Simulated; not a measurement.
# In2Ga2, r2SCAN: a self-consistent calculation at fixed positions

Program: an electronic-structure code (development build), plane waves with its own PAW datasets. The cell is a known structure type with other elements put in, then strained and with its atoms displaced. It was generated, and needn't be a real material.

## Input

Lengths are in Å, energies in eV and positions fractional. Keys for the starting density, mixing and convergence are left out.

```yaml
crystal:
  lattice:
    - [2.142815, 3.673801, -0.002093]
    - [-2.087078, 3.641621, 0.027935]
    - [-0.036287, 0.01803, 4.886541]
  atoms:
    - { symbol: In, position: [0.988433, 0.996005, 0.976359] }
    - { symbol: In, position: [0.977513, 0.977914, 0.495476] }
    - { symbol: Ga, position: [0.335037, 0.331118, 0.271026] }
    - { symbol: Ga, position: [0.708767, 0.669253, 0.748213] }
kpoints:
  mp_grid: { grid: [5, 5, 4], shift: [0.0, 0.0, 0.0] }
magnetization:
  spin_polarized: false
scf:
  occupations: { method: fermi_dirac, width: 0.0336 }
  lower_state_search: "off"
hamiltonian:
  pseudopotentials: { kind: paw }
  xc: r2scan
basis:
  ecutwfc: 500
```

## Result

- Free energy: -18800.9951 eV per cell, -4700.2488 eV per atom (its zero depends on the PAW datasets)
- Energy extrapolated to zero smearing: -18800.9917 eV per cell
- Valence electrons: 52
- k-points at the start of the run: 51
- Spin: not polarised

Electrons near each atom are the smooth valence density's integral over a sphere (radii in Å: In 1.40, Ga 1.40). The spheres may overlap, only waves up to 11 Å⁻¹ are summed, and the values aren't ionic charges.

| Atom | Electrons |
|---|---|
| In 1 | 11.96 |
| In 2 | 12.07 |
| Ga 3 | 12.13 |
| Ga 4 | 12.26 |

Long-wave Fourier components of the smooth valence density, as its integral over the cell times exp(-iG·r), in electrons:

| h k l | d, Å | Re | Im |
|---|---|---|---|
| 0 0 1 | 4.886 | -1.69 | 1.34 |
| 1 0 0 | 3.686 | 9.89 | 2.96 |
| 1 1 0 | 3.657 | 4.98 | 5.00 |
| 0 1 0 | 3.637 | 7.72 | 1.45 |
| 1 0 -1 | 2.955 | 17.1 | -2.73 |
| 0 1 1 | 2.941 | -15.0 | 0.98 |
| 1 1 1 | 2.938 | 14.7 | -3.39 |
| 1 0 1 | 2.930 | -15.8 | 3.53 |
| 1 1 -1 | 2.918 | -13.0 | -1.20 |
| 0 1 -1 | 2.895 | 16.1 | -0.76 |
| 0 0 2 | 2.443 | -3.79 | 4.07 |
| 2 1 0 | 2.126 | 23.2 | -0.83 |
| 1 -1 0 | 2.115 | 24.4 | -1.70 |
| 1 2 0 | 2.099 | 23.6 | 0.70 |

This state isn't known to be the ground state.
